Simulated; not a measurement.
# La2S2Ni3, a composed functional: a self-consistent calculation at fixed positions

Program: an electronic-structure code (development build), plane waves with its own PAW datasets. The cell is a known structure type with other elements put in, at an estimated volume. It was generated, and needn't be a real material.

## Input

Lengths are in Å, energies in eV and positions fractional. Keys for the starting density, mixing and convergence are left out.

```yaml
crystal:
  lattice:
    - [5.53058512, 0.0, 0.0]
    - [2.7082569, 4.82210916, 0.0]
    - [2.7082569, 1.58510974, 4.55413521]
  atoms:
    - { symbol: La, position: [0.5, 0.5, 0.5] }
    - { symbol: S, position: [0.215, 0.215, 0.215] }
    - { symbol: S, position: [0.785, 0.785, 0.785] }
    - { symbol: La, position: [0.0, 0.0, 0.0] }
    - { symbol: Ni, position: [0.0, 0.5, 0.5] }
    - { symbol: Ni, position: [0.5, 0.0, 0.5] }
    - { symbol: Ni, position: [0.5, 0.5, 0.0] }
kpoints:
  mp_grid: { grid: [4, 4, 4], shift: [0.0, 0.0, 0.0] }
magnetization:
  spin_polarized: false
scf:
  occupations: { method: fermi_dirac }
  lower_state_search: "off"
hamiltonian:
  pseudopotentials: { kind: paw }
  xc:
    exchange: { pbe: { weight: 1.0, kappa: 0.619, mu: 0.174 } }
    correlation: pbe
basis:
  ecutwfc: 420
```

## Result

- Free energy: -31647.4892 eV per cell, -4521.0699 eV per atom (its zero depends on the PAW datasets)
- Energy extrapolated to zero smearing: -31647.4140 eV per cell
- Valence electrons: 88
- k-points at the start of the run: 13
- Spin: not polarised

Electrons near each atom are the smooth valence density's integral over a sphere (radii in Å: La 1.40, S 1.32, Ni 1.38). The spheres may overlap, only waves up to 11 Å⁻¹ are summed, and the values aren't ionic charges.

| Atom | Electrons |
|---|---|
| La 1 | 8.40 |
| S 2 | 5.46 |
| S 3 | 5.46 |
| La 4 | 8.39 |
| Ni 5 | 17.97 |
| Ni 6 | 17.97 |
| Ni 7 | 17.97 |

Long-wave Fourier components of the smooth valence density, as its integral over the cell times exp(-iG·r), in electrons:

| h k l | d, Å | Re | Im |
|---|---|---|---|
| 1 0 0 | 4.554 | -14.0 | 0.00 |
| 0 0 1 | 4.554 | -14.0 | 0.00 |
| 0 1 0 | 4.554 | -14.0 | 0.00 |
| 1 1 1 | 4.492 | 42.2 | 0.00 |
| 1 0 1 | 3.930 | -10.0 | 0.00 |
| 1 1 0 | 3.930 | -10.0 | 0.00 |
| 0 1 1 | 3.930 | -10.0 | 0.00 |
| 0 1 -1 | 2.794 | -1.61 | 0.00 |
| 1 0 -1 | 2.794 | -1.61 | 0.00 |
| 1 -1 0 | 2.794 | -1.61 | 0.00 |
| 2 1 1 | 2.765 | -3.48 | 0.00 |
| 1 1 2 | 2.765 | -3.48 | 0.00 |
| 1 2 1 | 2.765 | -3.48 | 0.00 |
| 1 1 -1 | 2.381 | 36.5 | 0.00 |

This state isn't known to be the ground state.
